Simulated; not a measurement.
# Ga2B2O6, r2SCAN: a self-consistent calculation at fixed positions

Program: an electronic-structure code (development build), plane waves with its own PAW datasets. The cell is strained, with displaced atoms. It was generated, and needn't be a real material.

## Input

Lengths are in Å, energies in eV and positions fractional. Keys for the starting density, mixing and convergence are left out.

```yaml
crystal:
  lattice:
    - [2.219802, 3.820676, -0.01863]
    - [-2.316773, 3.876663, -0.003821]
    - [0.016997, -2.579195, 4.597023]
  atoms:
    - { symbol: Ga, position: [0.020271, 0.964901, 0.001654] }
    - { symbol: Ga, position: [0.523391, 0.497973, 0.506222] }
    - { symbol: B, position: [0.276494, 0.241887, 0.75548] }
    - { symbol: B, position: [0.737508, 0.74172, 0.246537] }
    - { symbol: O, position: [0.551099, 0.271197, 0.757667] }
    - { symbol: O, position: [0.956056, 0.554041, 0.757525] }
    - { symbol: O, position: [0.253455, 0.919904, 0.73102] }
    - { symbol: O, position: [0.425453, 0.764504, 0.244303] }
    - { symbol: O, position: [0.048417, 0.444704, 0.245252] }
    - { symbol: O, position: [0.736816, 0.052902, 0.24407] }
kpoints:
  mp_grid: { grid: [5, 5, 4], shift: [0.5, 0.5, 0.0] }
magnetization:
  spin_polarized: false
scf:
  occupations: { method: fermi_dirac }
  lower_state_search: "off"
hamiltonian:
  pseudopotentials: { kind: paw }
  xc: r2scan
basis:
  ecutwfc: 500
```

## Result

- Free energy: -11311.6911 eV per cell, -1131.1691 eV per atom (its zero depends on the PAW datasets)
- Energy extrapolated to zero smearing: -11311.6911 eV per cell
- Valence electrons: 68
- k-points at the start of the run: 51
- Spin: not polarised

Electrons near each atom are the smooth valence density's integral over a sphere (radii in Å: Ga 1.40, B 1.15, O 0.95). The spheres may overlap, only waves up to 11 Å⁻¹ are summed, and the values aren't ionic charges.

| Atom | Electrons |
|---|---|
| Ga 1 | 13.42 |
| Ga 2 | 13.25 |
| B 3 | 5.31 |
| B 4 | 5.44 |
| O 5 | 6.08 |
| O 6 | 6.01 |
| O 7 | 5.95 |
| O 8 | 6.11 |
| O 9 | 5.97 |
| O 10 | 5.98 |

Long-wave Fourier components of the smooth valence density, as the integral over the cell of the density times exp(-iG·r), in electrons:

| h k l | d, Å | Re | Im |
|---|---|---|---|
| 0 0 1 | 4.589 | 0.54 | 0.24 |
| 0 1 0 | 3.800 | -0.77 | 2.83 |
| 1 0 0 | 3.713 | -0.46 | -0.64 |
| 1 1 -1 | 3.712 | 0.24 | 1.27 |
| 0 1 -1 | 3.422 | 12.9 | 3.61 |
| 1 0 -1 | 3.383 | 13.0 | -1.27 |
| 1 1 0 | 3.350 | 13.8 | -0.05 |
| 0 1 1 | 2.599 | 19.7 | 0.06 |
| 1 1 -2 | 2.573 | 21.4 | 0.72 |
| 1 0 1 | 2.559 | 20.5 | -2.05 |
| 0 0 2 | 2.295 | -7.84 | -1.68 |
| 1 -1 0 | 2.268 | 4.31 | -4.17 |
| 1 2 -1 | 2.257 | 5.59 | 1.59 |
| 0 1 -2 | 2.256 | -0.54 | 1.79 |

This state isn't known to be the ground state.
